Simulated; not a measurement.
# Li4Ir4Ga4, r2SCAN: a self-consistent calculation at fixed positions

Program: an electronic-structure code (development build), plane waves with its own PAW datasets. The cell is disordered. It was generated, and needn't be a real material.

## Input

Lengths are in Å, energies in eV and positions fractional. Keys for the starting density, mixing and convergence are left out.

```yaml
crystal:
  lattice:
    - [7.078286, 0.982698, -0.413156]
    - [-0.207779, 5.490614, 0.896573]
    - [0.286763, 1.50172, 6.008148]
  atoms:
    - { symbol: Li, position: [0.708871, 0.054487, 0.219133] }
    - { symbol: Li, position: [0.068569, 0.983585, 0.634702] }
    - { symbol: Li, position: [0.598874, 0.674528, 0.608564] }
    - { symbol: Li, position: [0.387346, 0.122159, 0.419729] }
    - { symbol: Ir, position: [0.200785, 0.832718, 0.078986] }
    - { symbol: Ir, position: [0.055978, 0.275895, 0.169297] }
    - { symbol: Ir, position: [0.468665, 0.179642, 0.826065] }
    - { symbol: Ir, position: [0.781833, 0.803483, 0.926588] }
    - { symbol: Ga, position: [0.256216, 0.60902, 0.542505] }
    - { symbol: Ga, position: [0.940683, 0.485464, 0.724532] }
    - { symbol: Ga, position: [0.751084, 0.294565, 0.495385] }
    - { symbol: Ga, position: [0.493643, 0.504773, 0.049849] }
kpoints:
  mp_grid: { grid: [3, 4, 3], shift: [0.5, 0.0, 0.5] }
magnetization:
  spin_polarized: false
scf:
  occupations: { method: fermi_dirac }
  lower_state_search: "off"
hamiltonian:
  pseudopotentials: { kind: paw }
  xc: r2scan
basis:
  ecutwfc: 500
```

## Result

- Free energy: -63772.3163 eV per cell, -5314.3597 eV per atom (its zero depends on the PAW datasets)
- Energy extrapolated to zero smearing: -63772.1698 eV per cell
- Valence electrons: 132
- k-points at the start of the run: 19
- Spin: not polarised

Electrons near each atom are the smooth valence density's integral over a sphere (radii in Å: Li 1.40, Ir 1.40, Ga 1.40). The spheres may overlap, only waves up to 11 Å⁻¹ are summed, and the values aren't ionic charges.

| Atom | Electrons |
|---|---|
| Li 1 | 2.73 |
| Li 2 | 2.83 |
| Li 3 | 2.88 |
| Li 4 | 2.72 |
| Ir 5 | 15.62 |
| Ir 6 | 15.60 |
| Ir 7 | 15.69 |
| Ir 8 | 15.69 |
| Ga 9 | 11.94 |
| Ga 10 | 12.00 |
| Ga 11 | 11.93 |
| Ga 12 | 11.91 |

Long-wave Fourier components of the smooth valence density, as its integral over the cell times exp(-iG·r), in electrons:

| h k l | d, Å | Re | Im |
|---|---|---|---|
| 1 0 0 | 7.129 | 3.52 | -2.71 |
| 0 0 1 | 5.700 | 20.9 | 10.1 |
| 0 1 0 | 5.099 | -13.7 | -5.61 |
| 0 1 1 | 4.867 | 7.42 | 8.13 |
| 1 0 -1 | 4.481 | 8.94 | 5.43 |
| 1 0 1 | 4.423 | -17.2 | -11.2 |
| 1 1 0 | 4.330 | 5.66 | 2.82 |
| 1 1 1 | 4.162 | -26.4 | -19.5 |
| 1 -1 0 | 3.986 | -10.2 | -4.60 |
| 1 -1 -1 | 3.892 | 9.95 | -2.26 |
| 2 0 0 | 3.564 | -2.66 | 0.80 |
| 0 1 -1 | 3.223 | 14.0 | 16.1 |
| 0 1 2 | 3.050 | -0.88 | 32.9 |
| 2 1 0 | 3.049 | -9.76 | -34.9 |

This state isn't known to be the ground state.
